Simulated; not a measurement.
# Au3In3La3, PBE: a self-consistent calculation at fixed positions

Program: an electronic-structure code (development build), plane waves with its own PAW datasets. The cell is strained, with displaced atoms. It was generated, and needn't be a real material.

## Input

Lengths are in Å, energies in eV and positions fractional. Keys for the starting density, mixing and convergence are left out.

```yaml
crystal:
  lattice:
    - [7.573056, 0.024545, -0.095768]
    - [-3.765272, 6.4731, -0.151813]
    - [-0.05348, -0.128768, 4.188501]
  atoms:
    - { symbol: Au, position: [0.991865, 0.994308, 0.546153] }
    - { symbol: In, position: [0.261712, 0.032324, 0.979145] }
    - { symbol: In, position: [0.771794, 0.74189, 0.023038] }
    - { symbol: In, position: [0.000972, 0.230033, 0.960742] }
    - { symbol: Au, position: [0.348493, 0.684095, 0.996527] }
    - { symbol: Au, position: [0.688298, 0.344292, 0.969632] }
    - { symbol: La, position: [0.590844, 0.007065, 0.49165] }
    - { symbol: La, position: [0.399006, 0.425021, 0.55462] }
    - { symbol: La, position: [0.011591, 0.611074, 0.472882] }
kpoints:
  mp_grid: { grid: [3, 3, 4], shift: [0.0, 0.0, 0.5] }
magnetization:
  spin_polarized: false
scf:
  occupations: { method: fermi_dirac }
  lower_state_search: "off"
hamiltonian:
  pseudopotentials: { kind: paw }
  xc: pbe
basis:
  ecutwfc: 420
```

## Result

- Free energy: -74996.2342 eV per cell, -8332.9149 eV per atom (its zero depends on the PAW datasets)
- Energy extrapolated to zero smearing: -74996.1602 eV per cell
- Valence electrons: 129
- k-points at the start of the run: 18
- Spin: not polarised

Electrons near each atom are the smooth valence density's integral over a sphere (radii in Å: Au 1.40, In 1.40, La 1.40). The spheres may overlap, only waves up to 11 Å⁻¹ are summed, and the values aren't ionic charges.

| Atom | Electrons |
|---|---|
| Au 1 | 18.22 |
| In 2 | 11.67 |
| In 3 | 11.70 |
| In 4 | 11.76 |
| Au 5 | 18.02 |
| Au 6 | 18.02 |
| La 7 | 8.31 |
| La 8 | 8.33 |
| La 9 | 8.32 |

Long-wave Fourier components of the smooth valence density, as its integral over the cell times exp(-iG·r), in electrons:

| h k l | d, Å | Re | Im |
|---|---|---|---|
| 1 0 0 | 6.552 | 7.17 | 1.54 |
| 1 -1 0 | 6.521 | 7.01 | -0.70 |
| 0 1 0 | 6.476 | 6.95 | 1.09 |
| 0 0 1 | 4.182 | 25.0 | 10.2 |
| 2 -1 0 | 3.786 | 30.3 | 2.01 |
| 1 1 0 | 3.759 | 24.4 | -9.17 |
| 1 -2 0 | 3.742 | 24.5 | -3.86 |
| 0 1 -1 | 3.615 | -20.2 | -4.05 |
| 1 0 -1 | 3.612 | -14.7 | -1.52 |
| 1 -1 1 | 3.535 | -12.6 | 2.33 |
| 1 -1 -1 | 3.505 | -12.4 | -5.84 |
| 1 0 1 | 3.443 | -12.1 | 3.37 |
| 0 1 1 | 3.419 | -6.78 | 1.14 |
| 2 0 0 | 3.276 | -0.57 | 7.23 |

This state isn't known to be the ground state.
